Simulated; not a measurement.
# Pt5Pd, HSE06: a self-consistent calculation at fixed positions

Program: an electronic-structure code (development build), plane waves with its own PAW datasets. The cell is a known structure type with other elements put in, then strained and with its atoms displaced. It was generated, and needn't be a real material.

## Input

Lengths are in Å, energies in eV and positions fractional. Keys for the starting density, mixing and convergence are left out.

```yaml
crystal:
  lattice:
    - [0.011082, 3.502104, 3.50882]
    - [3.544729, 0.015363, 3.504539]
    - [3.515297, 3.468391, 0.044794]
  atoms:
    - { symbol: Pt, position: [0.600522, 0.61572, 0.664585] }
    - { symbol: Pt, position: [0.090325, 0.689181, 0.586449] }
    - { symbol: Pt, position: [0.605642, 0.659205, 0.102821] }
    - { symbol: Pt, position: [0.667191, 0.09299, 0.637523] }
    - { symbol: Pd, position: [0.012883, 0.000127, 0.958381], spin: 1.0 }
    - { symbol: Pt, position: [0.305956, 0.227996, 0.215721] }
kpoints:
  mp_grid: { grid: [3, 3, 3], shift: [0, 0, 0] }
magnetization:
  spin_polarized: true
scf:
  occupations: { method: fermi_dirac, width: 0.0162 }
hamiltonian:
  pseudopotentials: { kind: paw }
  xc: hse06
basis:
  ecutwfc: 420
```

## Result

The hybrid ran on the mesh above. Its density was then corrected to a 5×5×5 mesh, by adding the change that a PBE run showed between the two meshes.

- Free energy: -69593.5054 eV per cell, -11598.9176 eV per atom (its zero depends on the PAW datasets)
- Energy extrapolated to zero smearing: -69593.5052 eV per cell
- Valence electrons: 108
- k-points at the start of the run: 14
- Spin: collinear
- Total spin moment of the cell: about 0.1 μB

Electrons near each atom are the smooth valence density's integral over a sphere (radii in Å: Pt 1.40, Pd 1.40). The spheres may overlap, only waves up to 11 Å⁻¹ are summed, and the values aren't ionic charges. The spin moments are the program's own, from other spheres that don't overlap.

| Atom | Electrons | Spin moment, μB |
|---|---|---|
| Pt 1 | 17.75 | 0.02 |
| Pt 2 | 18.08 | 0.01 |
| Pt 3 | 17.94 | 0.01 |
| Pt 4 | 18.25 | 0.02 |
| Pd 5 | 17.45 | 0.05 |
| Pt 6 | 17.06 | 0.03 |

Long-wave Fourier components of the smooth valence density, as its integral over the cell times exp(-iG·r), in electrons:

| h k l | d, Å | Re | Im |
|---|---|---|---|
| 1 1 1 | 4.063 | -5.06 | -2.81 |
| 1 0 0 | 4.046 | -7.39 | 6.84 |
| 0 1 0 | 4.039 | 4.83 | 11.9 |
| 0 0 1 | 3.994 | 0.18 | 11.0 |
| 0 1 1 | 3.524 | -3.93 | -0.68 |
| 1 1 0 | 3.484 | 5.33 | 1.59 |
| 1 0 1 | 3.477 | -13.3 | 3.09 |
| 1 2 1 | 2.492 | 17.8 | -2.26 |
| 1 -1 0 | 2.482 | 19.5 | -2.37 |
| 2 1 1 | 2.479 | 17.5 | -7.53 |
| 1 1 2 | 2.469 | 17.2 | 7.56 |
| 1 0 -1 | 2.463 | 15.6 | -5.86 |
| 0 1 -1 | 2.444 | 16.6 | -5.17 |
| 0 2 1 | 2.127 | 13.9 | 17.2 |

This state isn't known to be the ground state.
